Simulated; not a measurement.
# Cu10Dy2, PBE: a self-consistent calculation at fixed positions

Program: an electronic-structure code (development build), plane waves with its own PAW datasets. The cell matches entry 1524135 of the Crystallography Open Database, at 1.003 times its volume per atom.

## Input

Lengths are in Å, energies in eV and positions fractional. Keys for the starting density, mixing and convergence are left out.

```yaml
crystal:
  lattice:
    - [3.51698043, 3.51698043, 7.03396086]
    - [-3.51698043, 3.51698043, 0.0]
    - [3.51698043, 3.51698043, 0.0]
  atoms:
    - { symbol: Cu, position: [0.125, 0.5, 0.625] }
    - { symbol: Cu, position: [0.625, 0.0, 0.625] }
    - { symbol: Cu, position: [0.375, 0.75, 0.625] }
    - { symbol: Cu, position: [0.875, 0.25, 0.625] }
    - { symbol: Cu, position: [0.125, 0.5, 0.125] }
    - { symbol: Cu, position: [0.625, 0.0, 0.125] }
    - { symbol: Cu, position: [0.375, 0.25, 0.625] }
    - { symbol: Cu, position: [0.875, 0.75, 0.625] }
    - { symbol: Dy, position: [0.0, 0.0, 0.0] }
    - { symbol: Dy, position: [0.5, 0.5, 0.0] }
    - { symbol: Cu, position: [0.25, 0.0, 0.25] }
    - { symbol: Cu, position: [0.75, 0.5, 0.25] }
kpoints:
  mp_grid: { grid: [3, 4, 5], shift: [0.5, 0.5, 0.0] }
magnetization:
  spin_polarized: true
scf:
  occupations: { method: fermi_dirac }
hamiltonian:
  pseudopotentials: { kind: paw }
  xc: pbe
basis:
  ecutwfc: 420
```

## Result

- Free energy: -87464.4928 eV per cell, -7288.7077 eV per atom (its zero depends on the PAW datasets)
- Energy extrapolated to zero smearing: -87464.2679 eV per cell
- Valence electrons: 230
- k-points at the start of the run: 30 (the crystal's symmetry wasn't imposed)
- Spin: collinear

Electrons near each atom are the smooth valence density's integral over a sphere (radii in Å: Cu 1.40, Dy 1.40). The spheres may overlap, only waves up to 11 Å⁻¹ are summed, and the values aren't ionic charges. The spin moments are the program's own, from other spheres that don't overlap.

| Atom | Electrons | Spin moment, μB |
|---|---|---|
| Cu 1 | 18.75 | 0.01 |
| Cu 2 | 18.75 | 0.01 |
| Cu 3 | 18.75 | 0.01 |
| Cu 4 | 18.75 | 0.01 |
| Cu 5 | 18.75 | 0.01 |
| Cu 6 | 18.75 | 0.01 |
| Cu 7 | 18.75 | 0.01 |
| Cu 8 | 18.75 | 0.01 |
| Dy 9 | 17.70 | 4.74 |
| Dy 10 | 17.70 | 4.74 |
| Cu 11 | 18.15 | 0.00 |
| Cu 12 | 18.15 | 0.00 |

Long-wave Fourier components of the smooth valence density, as its integral over the cell times exp(-iG·r), in electrons:

| h k l | d, Å | Re | Im |
|---|---|---|---|
| 2 0 1 | 4.061 | -15.9 | -13.5 |
| 0 0 1 | 4.061 | -15.9 | 13.5 |
| 1 1 0 | 4.061 | -15.9 | 13.5 |
| 1 -1 0 | 4.061 | -15.9 | 13.5 |
| 1 1 1 | 3.517 | -3.25 | 0.00 |
| 1 -1 1 | 3.517 | -3.25 | 0.00 |
| 2 0 0 | 3.517 | -3.24 | 0.01 |
| 2 0 2 | 2.487 | 48.0 | 0.00 |
| 3 -1 1 | 2.487 | 48.0 | 0.00 |
| 0 2 0 | 2.487 | 48.0 | 0.00 |
| 1 1 -1 | 2.487 | 48.0 | 0.00 |
| 3 1 1 | 2.487 | 48.0 | 0.00 |
| 1 -1 -1 | 2.487 | 48.0 | 0.00 |
| 1 1 2 | 2.121 | 51.9 | 57.3 |

This state isn't known to be the ground state. An open f shell has many self-consistent states, and a run often ends in a higher one.
